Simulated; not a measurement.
# Gd2As2, PBE: a self-consistent calculation at fixed positions

Program: an electronic-structure code (development build), plane waves with its own PAW datasets. The cell matches entry 9008637 of the Crystallography Open Database, at 0.966 times its volume per atom.

## Input

Lengths are in Å, energies in eV and positions fractional. Keys for the starting density, mixing and convergence are left out.

```yaml
crystal:
  lattice:
    - [2.89323346, 5.78646691, 2.89323346]
    - [2.89323346, 0.0, 2.89323346]
    - [-2.89323346, 0.0, 2.89323346]
  atoms:
    - { symbol: Gd, position: [0.0, 0.0, 0.0] }
    - { symbol: Gd, position: [0.5, 0.0, 0.5] }
    - { symbol: As, position: [0.0, 0.5, 0.5] }
    - { symbol: As, position: [0.5, 0.5, 0.0] }
kpoints:
  mp_grid: { grid: [3, 5, 5], shift: [0.5, 0.5, 0.5] }
magnetization:
  spin_polarized: true
scf:
  occupations: { method: fermi_dirac, width: 0.1494 }
hamiltonian:
  pseudopotentials: { kind: paw }
  xc: pbe
basis:
  ecutwfc: 420
```

## Result

- Free energy: -28382.8585 eV per cell, -7095.7146 eV per atom (its zero depends on the PAW datasets)
- Energy extrapolated to zero smearing: -28382.8336 eV per cell
- Valence electrons: 66
- k-points at the start of the run: 24
- Spin: collinear
- Total spin moment of the cell: about 13.9 μB

Electrons near each atom are the smooth valence density's integral over a sphere (radii in Å: Gd 1.40, As 1.40). The spheres may overlap, only waves up to 11 Å⁻¹ are summed, and the values aren't ionic charges. The spin moments are the program's own, from other spheres that don't overlap.

| Atom | Electrons | Spin moment, μB |
|---|---|---|
| Gd 1 | 15.73 | 6.92 |
| Gd 2 | 15.73 | 6.92 |
| As 3 | 14.28 | -0.07 |
| As 4 | 14.28 | -0.07 |

Long-wave Fourier components of the smooth valence density, as its integral over the cell times exp(-iG·r), in electrons:

| h k l | d, Å | Re | Im |
|---|---|---|---|
| 0 1 0 | 3.341 | 0.98 | 0.00 |
| 1 0 1 | 3.341 | 0.98 | 0.00 |
| 1 0 -1 | 3.341 | 0.98 | 0.00 |
| 2 1 0 | 3.341 | 0.98 | 0.00 |
| 1 1 1 | 2.893 | 39.9 | 0.00 |
| 1 1 -1 | 2.893 | 39.9 | 0.00 |
| 2 0 0 | 2.893 | 39.9 | 0.00 |
| 0 0 2 | 2.046 | 28.0 | 0.00 |
| 2 2 0 | 2.046 | 28.0 | 0.00 |
| 1 -1 1 | 2.046 | 28.0 | 0.00 |
| 1 -1 -1 | 2.046 | 28.0 | 0.00 |
| 3 1 1 | 2.046 | 28.0 | 0.00 |
| 3 1 -1 | 2.046 | 28.0 | 0.00 |
| 2 1 2 | 1.745 | -1.90 | 0.00 |

This state isn't known to be the ground state.
